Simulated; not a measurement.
# SnTl2Cl6, r2SCAN: a self-consistent calculation at fixed positions

Program: an electronic-structure code (development build), plane waves with its own PAW datasets. The cell is strained, with displaced atoms. It was generated, and needn't be a real material.

## Input

Lengths are in Å, energies in eV and positions fractional. Keys for the starting density, mixing and convergence are left out.

```yaml
crystal:
  lattice:
    - [0.010126, 5.142896, 5.083558]
    - [5.084882, 0.07128, 5.022404]
    - [5.004353, 5.001213, 0.151809]
  atoms:
    - { symbol: Sn, position: [0.005977, 0.00101, 0.00387] }
    - { symbol: Tl, position: [0.301358, 0.20389, 0.257151] }
    - { symbol: Tl, position: [0.743144, 0.751981, 0.735208] }
    - { symbol: Cl, position: [0.737414, 0.232645, 0.238612] }
    - { symbol: Cl, position: [0.237521, 0.764237, 0.242976] }
    - { symbol: Cl, position: [0.245325, 0.755519, 0.731165] }
    - { symbol: Cl, position: [0.754442, 0.238618, 0.75149] }
    - { symbol: Cl, position: [0.237112, 0.239125, 0.753333] }
    - { symbol: Cl, position: [0.764863, 0.775813, 0.247684] }
kpoints:
  mp_grid: { grid: [3, 3, 3], shift: [0.0, 0.0, 0.5] }
magnetization:
  spin_polarized: false
scf:
  occupations: { method: fermi_dirac }
  lower_state_search: "off"
hamiltonian:
  pseudopotentials: { kind: paw }
  xc: r2scan
basis:
  ecutwfc: 500
```

## Result

- Free energy: -35467.7072 eV per cell, -3940.8564 eV per atom (its zero depends on the PAW datasets)
- Energy extrapolated to zero smearing: -35467.7072 eV per cell
- Valence electrons: 82
- k-points at the start of the run: 14
- Spin: not polarised

Electrons near each atom are the smooth valence density's integral over a sphere (radii in Å: Sn 1.40, Tl 1.40, Cl 1.28). The spheres may overlap, only waves up to 11 Å⁻¹ are summed, and the values aren't ionic charges.

| Atom | Electrons |
|---|---|
| Sn 1 | 12.36 |
| Tl 2 | 11.10 |
| Tl 3 | 11.08 |
| Cl 4 | 6.27 |
| Cl 5 | 6.25 |
| Cl 6 | 6.19 |
| Cl 7 | 6.21 |
| Cl 8 | 6.26 |
| Cl 9 | 6.28 |

Long-wave Fourier components of the smooth valence density, as its integral over the cell times exp(-iG·r), in electrons:

| h k l | d, Å | Re | Im |
|---|---|---|---|
| 1 1 1 | 5.883 | 16.7 | -0.57 |
| 1 0 0 | 5.866 | 9.14 | 0.12 |
| 0 1 0 | 5.771 | 17.8 | 0.29 |
| 0 0 1 | 5.649 | 10.2 | -0.28 |
| 0 1 1 | 5.038 | 2.29 | -5.46 |
| 1 0 1 | 5.033 | 2.58 | 2.60 |
| 1 1 0 | 4.973 | 2.20 | 1.29 |
| 2 1 1 | 3.615 | 16.0 | -0.73 |
| 1 -1 0 | 3.587 | 15.2 | -4.58 |
| 1 2 1 | 3.573 | 17.1 | 1.06 |
| 1 1 2 | 3.535 | 16.4 | -3.45 |
| 1 0 -1 | 3.507 | 16.1 | -2.24 |
| 0 1 -1 | 3.464 | 15.9 | 2.02 |
| 2 0 1 | 3.075 | 13.9 | -2.40 |

This state isn't known to be the ground state.
